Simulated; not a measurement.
# Co2Ta4, r2SCANh: a self-consistent calculation at fixed positions

Program: an electronic-structure code (development build), plane waves with its own PAW datasets. The cell is strained, with displaced atoms. It was generated, and needn't be a real material.

## Input

Lengths are in Å, energies in eV and positions fractional. Keys for the starting density, mixing and convergence are left out.

```yaml
crystal:
  lattice:
    - [0.062926, 0.007971, 4.943106]
    - [3.010442, -3.088004, 2.505373]
    - [2.955385, 3.095874, -2.427922]
  atoms:
    - { symbol: Co, position: [0.25306, 0.031719, 0.017231] }
    - { symbol: Co, position: [0.748808, 0.004428, 0.990037] }
    - { symbol: Ta, position: [0.658823, 0.474973, 0.81121] }
    - { symbol: Ta, position: [0.184252, 0.179995, 0.558837] }
    - { symbol: Ta, position: [0.319096, 0.498791, 0.1515] }
    - { symbol: Ta, position: [0.870221, 0.824148, 0.528673] }
kpoints:
  mp_grid: { grid: [3, 3, 3], shift: [0, 0, 0] }
magnetization:
  spin_polarized: false
scf:
  occupations: { method: fermi_dirac, width: 0.0123 }
hamiltonian:
  pseudopotentials: { kind: paw }
  xc: r2scanh
basis:
  ecutwfc: 500
```

## Result

The hybrid ran on the mesh above. Its free energy and density were then corrected to a 5×4×4 mesh, by adding the change that an r2SCAN run showed between the two meshes.

- Free energy: -50030.5873 eV per cell, -8338.4312 eV per atom (its zero depends on the PAW datasets)
- Valence electrons: 86
- k-points at the start of the run: 14
- Spin: not polarised

Electrons near each atom are the smooth valence density's integral over a sphere (radii in Å: Co 1.39, Ta 1.40). The spheres may overlap, only waves up to 11 Å⁻¹ are summed, and the values aren't ionic charges.

| Atom | Electrons |
|---|---|
| Co 1 | 17.56 |
| Co 2 | 17.56 |
| Ta 3 | 11.35 |
| Ta 4 | 11.41 |
| Ta 5 | 11.39 |
| Ta 6 | 11.32 |

Long-wave Fourier components of the smooth valence density, as its integral over the cell times exp(-iG·r), in electrons:

| h k l | d, Å | Re | Im |
|---|---|---|---|
| 0 0 1 | 4.301 | 20.3 | 5.36 |
| 0 1 0 | 4.290 | 18.7 | -4.91 |
| 1 0 0 | 3.868 | 0.67 | -2.18 |
| 1 1 -1 | 3.857 | -1.20 | 0.42 |
| 1 1 0 | 3.854 | -2.10 | 3.33 |
| 1 0 -1 | 3.758 | 0.54 | -1.48 |
| 0 1 -1 | 3.096 | 11.3 | -3.95 |
| 0 1 1 | 2.982 | 15.0 | -3.15 |
| 2 1 -1 | 2.471 | -2.75 | 2.58 |
| 1 0 1 | 2.418 | -15.7 | 0.28 |
| 1 2 -1 | 2.409 | 11.2 | 1.66 |
| 1 -1 0 | 2.390 | 14.8 | -1.35 |
| 1 1 -2 | 2.389 | -10.8 | -0.52 |
| 1 1 1 | 2.387 | 10.0 | 0.60 |

This state isn't known to be the ground state.
